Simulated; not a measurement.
# F3EuV, ωPBEh: a self-consistent calculation at fixed positions

Program: an electronic-structure code (development build), plane waves with its own PAW datasets. The cell is a known structure type with other elements put in, at an estimated volume. It was generated, and needn't be a real material.

## Input

Lengths are in Å, energies in eV and positions fractional. Keys for the starting density, mixing and convergence are left out.

```yaml
crystal:
  lattice:
    - [4.09568, 0.0, 0.0]
    - [0.0, 4.09568, 0.0]
    - [0.0, 0.0, 4.09568]
  atoms:
    - { symbol: F, position: [0.5, 0.5, 0.0] }
    - { symbol: F, position: [0.0, 0.5, 0.5] }
    - { symbol: F, position: [0.5, 0.0, 0.5] }
    - { symbol: Eu, position: [0.0, 0.0, 0.0], spin: 7.0 }
    - { symbol: V, position: [0.5, 0.5, 0.5], spin: 2.0 }
kpoints:
  mp_grid: { grid: [3, 3, 3], shift: [0, 0, 0] }
magnetization:
  spin_polarized: true
scf:
  occupations: { method: fermi_dirac }
hamiltonian:
  pseudopotentials: { kind: paw }
  xc: wpbeh
basis:
  ecutwfc: 420
```

## Result

The hybrid ran on the mesh above. Its free energy and density were then corrected to a 5×5×5 mesh, by adding the change that a PBE run showed between the two meshes.

- Free energy: -14104.5993 eV per cell, -2820.9199 eV per atom (its zero depends on the PAW datasets)
- Valence electrons: 51
- k-points at the start of the run: 4
- Spin: collinear
- Total spin moment of the cell: about 10.9 μB

Electrons near each atom are the smooth valence density's integral over a sphere (radii in Å: F 0.96, Eu 1.40, V 1.40). The spheres may overlap, only waves up to 11 Å⁻¹ are summed, and the values aren't ionic charges. The spin moments are the program's own, from other spheres that don't overlap.

| Atom | Electrons | Spin moment, μB |
|---|---|---|
| F 1 | 6.78 | 0.06 |
| F 2 | 6.78 | 0.06 |
| F 3 | 6.78 | 0.06 |
| Eu 4 | 14.88 | 7.13 |
| V 5 | 12.48 | 2.27 |

Long-wave Fourier components of the smooth valence density, as its integral over the cell times exp(-iG·r), in electrons:

| h k l | d, Å | Re | Im |
|---|---|---|---|
| 0 0 1 | 4.096 | -3.90 | 0.00 |
| 0 1 0 | 4.096 | -3.90 | 0.00 |
| 1 0 0 | 4.096 | -3.90 | 0.00 |
| 0 1 1 | 2.896 | 12.3 | 0.00 |
| 0 1 -1 | 2.896 | 12.3 | 0.00 |
| 1 0 1 | 2.896 | 12.3 | 0.00 |
| 1 0 -1 | 2.896 | 12.3 | 0.00 |
| 1 1 0 | 2.896 | 12.3 | 0.00 |
| 1 -1 0 | 2.896 | 12.3 | 0.00 |
| 1 1 1 | 2.365 | 14.8 | 0.00 |
| 1 1 -1 | 2.365 | 14.8 | 0.00 |
| 1 -1 1 | 2.365 | 14.8 | 0.00 |
| 1 -1 -1 | 2.365 | 14.8 | 0.00 |
| 0 0 2 | 2.048 | 24.7 | 0.00 |

This state isn't known to be the ground state. A hybrid can settle in a wrong state on a partly filled d or f shell, so these values are doubtful.
